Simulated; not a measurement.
# Al2S8Ge2, PBEsol: a self-consistent calculation at fixed positions

Program: an electronic-structure code (development build), plane waves with its own PAW datasets. The cell is a known structure type with other elements put in, at an estimated volume. It was generated, and needn't be a real material.

## Input

Lengths are in Å, energies in eV and positions fractional. Keys for the starting density, mixing and convergence are left out.

```yaml
crystal:
  lattice:
    - [5.606469, 0.0, 0.0]
    - [0.0, 5.666431, 0.0]
    - [0.0, 0.0, 9.044303]
  atoms:
    - { symbol: Al, position: [0.5, 0.0, 0.5] }
    - { symbol: S, position: [0.2, 0.26, 0.125] }
    - { symbol: S, position: [0.8, 0.74, 0.125] }
    - { symbol: S, position: [0.2, 0.74, 0.875] }
    - { symbol: S, position: [0.8, 0.26, 0.875] }
    - { symbol: Al, position: [0.0, 0.0, 0.0] }
    - { symbol: S, position: [0.74, 0.8, 0.63] }
    - { symbol: S, position: [0.26, 0.2, 0.63] }
    - { symbol: S, position: [0.74, 0.2, 0.37] }
    - { symbol: S, position: [0.26, 0.8, 0.37] }
    - { symbol: Ge, position: [0.0, 0.5, 0.0] }
    - { symbol: Ge, position: [0.0, 0.0, 0.5] }
kpoints:
  mp_grid: { grid: [3, 3, 2], shift: [0.0, 0.0, 0.5] }
magnetization:
  spin_polarized: false
scf:
  occupations: { method: cold, width: 0.0161 }
  lower_state_search: "off"
hamiltonian:
  pseudopotentials: { kind: paw }
  xc: pbesol
basis:
  ecutwfc: 420
```

## Result

- Free energy: -16638.3964 eV per cell, -1386.5330 eV per atom (its zero depends on the PAW datasets)
- Energy extrapolated to zero smearing: -16638.3969 eV per cell
- Valence electrons: 82
- k-points at the start of the run: 4
- Spin: not polarised

Electrons near each atom are the smooth valence density's integral over a sphere (radii in Å: Al 1.40, S 1.32, Ge 1.40). The spheres may overlap, only waves up to 11 Å⁻¹ are summed, and the values aren't ionic charges.

| Atom | Electrons |
|---|---|
| Al 1 | 3.33 |
| S 2 | 5.48 |
| S 3 | 5.48 |
| S 4 | 5.48 |
| S 5 | 5.48 |
| Al 6 | 2.99 |
| S 7 | 5.41 |
| S 8 | 5.41 |
| S 9 | 5.41 |
| S 10 | 5.41 |
| Ge 11 | 14.09 |
| Ge 12 | 13.61 |

Long-wave Fourier components of the smooth valence density, as its integral over the cell times exp(-iG·r), in electrons:

| h k l | d, Å | Re | Im |
|---|---|---|---|
| 0 0 1 | 9.044 | 0.49 | 0.00 |
| 0 1 0 | 5.666 | 8.32 | 0.00 |
| 1 0 0 | 5.606 | 29.0 | 0.00 |
| 0 1 1 | 4.802 | -27.8 | 0.00 |
| 0 1 -1 | 4.802 | -27.8 | 0.00 |
| 1 0 1 | 4.765 | 7.57 | 0.00 |
| 1 0 -1 | 4.765 | 7.57 | 0.00 |
| 0 0 2 | 4.522 | 24.9 | 0.00 |
| 1 1 0 | 3.985 | -0.65 | 0.00 |
| 1 -1 0 | 3.985 | -0.65 | 0.00 |
| 1 1 1 | 3.647 | -19.2 | -0.27 |
| 1 1 -1 | 3.647 | -19.2 | 0.27 |
| 1 -1 1 | 3.647 | -19.2 | 0.27 |
| 1 -1 -1 | 3.647 | -19.2 | -0.27 |

This state isn't known to be the ground state.
